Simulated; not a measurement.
# NiF4Si2, PBE: a self-consistent calculation at fixed positions

Program: an electronic-structure code (development build), plane waves with its own PAW datasets. The cell is a known structure type with other elements put in, then strained and with its atoms displaced. It was generated, and needn't be a real material.

## Input

Lengths are in Å, energies in eV and positions fractional. Keys for the starting density, mixing and convergence are left out.

```yaml
crystal:
  lattice:
    - [0.003289, 3.396774, -0.0038]
    - [3.450908, 0.003289, -0.008561]
    - [1.74107, 1.706233, -5.574944]
  atoms:
    - { symbol: Ni, position: [0.010345, 0.999333, 0.999257] }
    - { symbol: F, position: [0.147002, 0.145786, 0.696175] }
    - { symbol: F, position: [0.837233, 0.856069, 0.302769] }
    - { symbol: Si, position: [0.340089, 0.348795, 0.29268] }
    - { symbol: Si, position: [0.652557, 0.642609, 0.698072] }
    - { symbol: F, position: [0.987609, 0.516199, 0.988248] }
    - { symbol: F, position: [0.499087, 0.996799, 0.003066] }
kpoints:
  mp_grid: { grid: [6, 6, 3], shift: [0.5, 0.5, 0.5] }
magnetization:
  spin_polarized: false
scf:
  occupations: { method: fermi_dirac }
  lower_state_search: "off"
hamiltonian:
  pseudopotentials: { kind: paw }
  xc: pbe
basis:
  ecutwfc: 420
```

## Result

- Free energy: -10331.5213 eV per cell, -1475.9316 eV per atom (its zero depends on the PAW datasets)
- Energy extrapolated to zero smearing: -10331.4630 eV per cell
- Valence electrons: 54
- k-points at the start of the run: 54
- Spin: not polarised

Electrons near each atom are the smooth valence density's integral over a sphere (radii in Å: Ni 1.38, F 0.96, Si 1.40). The spheres may overlap, only waves up to 11 Å⁻¹ are summed, and the values aren't ionic charges.

| Atom | Electrons |
|---|---|
| Ni 1 | 21.87 |
| F 2 | 6.84 |
| F 3 | 6.84 |
| Si 4 | 2.92 |
| Si 5 | 2.93 |
| F 6 | 6.97 |
| F 7 | 7.01 |

Long-wave Fourier components of the smooth valence density, as its integral over the cell times exp(-iG·r), in electrons:

| h k l | d, Å | Re | Im |
|---|---|---|---|
| 0 0 1 | 5.569 | 23.4 | 0.37 |
| 0 1 1 | 3.301 | 18.8 | 0.21 |
| 0 1 0 | 3.292 | 19.5 | 0.65 |
| 1 0 1 | 3.251 | 19.1 | 0.32 |
| 1 0 0 | 3.247 | 18.9 | -0.24 |
| 0 0 2 | 2.784 | 14.0 | 0.55 |
| 0 1 2 | 2.534 | 3.98 | -0.08 |
| 0 1 -1 | 2.521 | 4.26 | 1.11 |
| 1 0 2 | 2.509 | 3.95 | 0.11 |
| 1 0 -1 | 2.503 | 3.94 | -1.39 |
| 1 1 1 | 2.423 | 12.9 | -0.43 |
| 1 -1 0 | 2.418 | 12.9 | -1.08 |
| 1 1 2 | 2.226 | -0.53 | -1.24 |
| 1 -1 -1 | 2.220 | -0.91 | -1.50 |

This state isn't known to be the ground state.
